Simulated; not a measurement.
# Bi2Cd2I2Se4, PBEsol: a self-consistent calculation at fixed positions

Program: an electronic-structure code (development build), plane waves with its own PAW datasets. The cell is a known structure type with other elements put in, at an estimated volume, with no exact symmetry. It was generated, and needn't be a real material.

## Input

Lengths are in Å, energies in eV and positions fractional. Keys for the starting density, mixing and convergence are left out.

```yaml
crystal:
  lattice:
    - [-0.01636107, 4.18817547, 0.00199749]
    - [6.98126964, -2.12074286, 0.00762266]
    - [0.14697617, -0.00546719, -9.98651077]
  atoms:
    - { symbol: Bi, position: [0.334018, 0.502329, 0.295024] }
    - { symbol: Bi, position: [0.678663, 0.450297, 0.67172] }
    - { symbol: Cd, position: [0.956744, 0.989746, 0.500284] }
    - { symbol: Cd, position: [0.026979, 0.033942, 0.011134] }
    - { symbol: I, position: [0.356968, 0.729781, 0.919548] }
    - { symbol: I, position: [0.625947, 0.297158, 0.06028] }
    - { symbol: Se, position: [0.986462, 0.852077, 0.308659] }
    - { symbol: Se, position: [0.019667, 0.156716, 0.758719] }
    - { symbol: Se, position: [0.36762, 0.754876, 0.541655] }
    - { symbol: Se, position: [0.702979, 0.269721, 0.44167] }
kpoints:
  mp_grid: { grid: [5, 3, 2], shift: [0.5, 0.5, 0.5] }
magnetization:
  spin_polarized: false
scf:
  occupations: { method: cold, width: 0.1322 }
  lower_state_search: "off"
hamiltonian:
  pseudopotentials: { kind: paw }
  xc: pbesol
basis:
  ecutwfc: 420
```

## Result

- Free energy: -77414.9300 eV per cell, -7741.4930 eV per atom (its zero depends on the PAW datasets)
- Energy extrapolated to zero smearing: -77414.9300 eV per cell
- Valence electrons: 168
- k-points at the start of the run: 15
- Spin: not polarised

Electrons near each atom are the smooth valence density's integral over a sphere (radii in Å: Bi 1.40, Cd 1.40, I 1.40, Se 1.40). The spheres may overlap, only waves up to 11 Å⁻¹ are summed, and the values aren't ionic charges.

| Atom | Electrons |
|---|---|
| Bi 1 | 12.56 |
| Bi 2 | 12.63 |
| Cd 3 | 19.06 |
| Cd 4 | 18.64 |
| I 5 | 15.05 |
| I 6 | 15.11 |
| Se 7 | 15.14 |
| Se 8 | 14.88 |
| Se 9 | 14.93 |
| Se 10 | 15.00 |

Long-wave Fourier components of the smooth valence density, as its integral over the cell times exp(-iG·r), in electrons:

| h k l | d, Å | Re | Im |
|---|---|---|---|
| 0 0 1 | 9.987 | -15.3 | -1.02 |
| 0 1 0 | 6.972 | 20.2 | -6.11 |
| 0 1 1 | 5.753 | 6.40 | -7.17 |
| 0 1 -1 | 5.681 | -3.43 | -10.3 |
| 0 0 2 | 4.993 | 33.3 | 9.46 |
| 0 1 2 | 4.086 | 15.0 | 8.12 |
| 0 1 -2 | 4.034 | 40.3 | -4.28 |
| 1 -1 0 | 4.020 | 18.1 | 3.95 |
| 1 0 0 | 4.003 | 17.6 | 3.28 |
| 1 -1 -1 | 3.735 | 16.3 | 2.50 |
| 1 -1 1 | 3.723 | -10.6 | -6.15 |
| 1 0 1 | 3.719 | -2.00 | -12.0 |
| 1 0 -1 | 3.712 | -4.19 | -10.7 |
| 0 2 0 | 3.486 | -7.64 | 8.40 |

This state isn't known to be the ground state.
